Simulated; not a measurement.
# SbCNH2, r2SCAN0: a self-consistent calculation at fixed positions

Program: an electronic-structure code (development build), plane waves with its own PAW datasets. The system is an isolated atom, molecule or cluster in a periodic box.

## Input

Lengths are in Å, energies in eV and positions fractional. Keys for the starting density, mixing and convergence are left out.

```yaml
crystal:
  lattice:
    - [13.841996, 0.0, 0.0]
    - [0.0, 12.867384, 0.0]
    - [0.0, 0.0, 10.948184]
  atoms:
    - { symbol: Sb, position: [0.451836522, 0.520490272, 0.545132241] }
    - { symbol: C, position: [0.570996869, 0.432230875, 0.483306646] }
    - { symbol: "N", position: [0.64022703, 0.387023201, 0.45903005] }
    - { symbol: H, position: [0.35977297, 0.451611335, 0.500124614] }
    - { symbol: H, position: [0.448666332, 0.612976799, 0.454867759] }
kpoints:
  mp_grid: { grid: [1, 1, 1], shift: [0, 0, 0] }
magnetization:
  spin_polarized: false
scf:
  occupations: { method: methfessel_paxton, width: 0.0193 }
hamiltonian:
  pseudopotentials: { kind: paw }
  xc: r2scan0
basis:
  ecutwfc: 500
```

## Result

- Free energy: -7163.9329 eV per cell, -1432.7866 eV per atom (its zero depends on the PAW datasets)
- Valence electrons: 26
- k-points at the start of the run: 1
- Spin: not polarised

Electrons near each atom are the smooth valence density's integral over a sphere (radii in Å: Sb 1.40, C 1.06, N 1.02, H 0.66). The spheres may overlap, only waves up to 11 Å⁻¹ are summed, and the values aren't ionic charges.

| Atom | Electrons |
|---|---|
| Sb 1 | 13.47 |
| C 2 | 4.68 |
| N 3 | 5.25 |
| H 4 | 0.70 |
| H 5 | 0.75 |

Long-wave Fourier components of the smooth valence density, as its integral over the cell times exp(-iG·r), in electrons:

| h k l | d, Å | Re | Im |
|---|---|---|---|
| 1 0 0 | 13.842 | -22.0 | 0.32 |
| 0 1 0 | 12.867 | -23.2 | -2.77 |
| 0 0 1 | 10.948 | -24.0 | 2.02 |
| 1 1 0 | 9.424 | 23.6 | 1.97 |
| 1 -1 0 | 9.424 | 16.2 | -0.71 |
| 1 0 1 | 8.587 | 22.5 | -2.69 |
| 1 0 -1 | 8.587 | 18.1 | 1.93 |
| 0 1 1 | 8.338 | 20.1 | 0.34 |
| 0 1 -1 | 8.338 | 22.8 | 4.99 |
| 1 1 1 | 7.143 | -22.8 | 0.04 |
| 1 1 -1 | 7.143 | -20.9 | -3.72 |
| 1 -1 1 | 7.143 | -17.8 | 3.90 |
| 1 -1 -1 | 7.143 | -12.0 | -2.28 |
| 2 0 0 | 6.921 | 12.7 | 1.51 |

This state isn't known to be the ground state.
